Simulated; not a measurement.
# PrS2Rb, revPBE: a self-consistent calculation at fixed positions

Program: an electronic-structure code (development build), plane waves with its own PAW datasets. The cell is a slab in vacuum. It was generated, and needn't be a real material.

## Input

Lengths are in Å, energies in eV and positions fractional. Keys for the starting density, mixing and convergence are left out.

```yaml
crystal:
  lattice:
    - [7.851408, 0.0, 0.0]
    - [1.081407, -3.992824, 0.0]
    - [0.0, 0.0, 14.26893]
  atoms:
    - { symbol: Pr, position: [0.460662, 0.326264, 0.083614] }
    - { symbol: S, position: [0.666752, 0.693183, 0.02948] }
    - { symbol: S, position: [0.255408, 0.918707, 0.143628] }
    - { symbol: Rb, position: [0.911083, 0.56433, 0.219122] }
kpoints:
  mp_grid: { grid: [3, 5, 1], shift: [0.0, 0.5, 0.0] }
magnetization:
  spin_polarized: false
scf:
  occupations: { method: fermi_dirac, width: 0.023 }
  lower_state_search: "off"
hamiltonian:
  pseudopotentials: { kind: paw }
  xc: revpbe
basis:
  ecutwfc: 420
```

## Result

- Free energy: -12027.0234 eV per cell, -3006.7558 eV per atom (its zero depends on the PAW datasets)
- Energy extrapolated to zero smearing: -12026.9914 eV per cell
- Valence electrons: 34
- k-points at the start of the run: 8
- Spin: not polarised

Electrons near each atom are the smooth valence density's integral over a sphere (radii in Å: Pr 1.40, S 1.32, Rb 1.40). The spheres may overlap, only waves up to 11 Å⁻¹ are summed, and the values aren't ionic charges.

| Atom | Electrons |
|---|---|
| Pr 1 | 10.45 |
| S 2 | 5.32 |
| S 3 | 5.32 |
| Rb 4 | 7.45 |

Long-wave Fourier components of the smooth valence density, as its integral over the cell times exp(-iG·r), in electrons:

| h k l | d, Å | Re | Im |
|---|---|---|---|
| 0 0 1 | 14.269 | 21.9 | -20.2 |
| 1 0 0 | 7.578 | -7.09 | 0.62 |
| 0 0 2 | 7.135 | 2.18 | -19.5 |
| 1 0 1 | 6.693 | -11.2 | -0.39 |
| 1 0 -1 | 6.693 | -9.24 | 0.18 |
| 1 0 2 | 5.195 | -15.7 | 7.58 |
| 1 0 -2 | 5.195 | -7.92 | -5.98 |
| 0 0 3 | 4.756 | -3.88 | -8.00 |
| 1 0 3 | 4.029 | -8.34 | 17.8 |
| 1 0 -3 | 4.029 | 0.14 | -7.84 |
| 0 1 0 | 3.993 | -6.49 | 1.20 |
| 1 1 0 | 3.989 | -4.41 | -0.18 |
| 0 1 1 | 3.845 | -2.09 | 3.71 |
| 0 1 -1 | 3.845 | -4.07 | -4.78 |

This state isn't known to be the ground state.
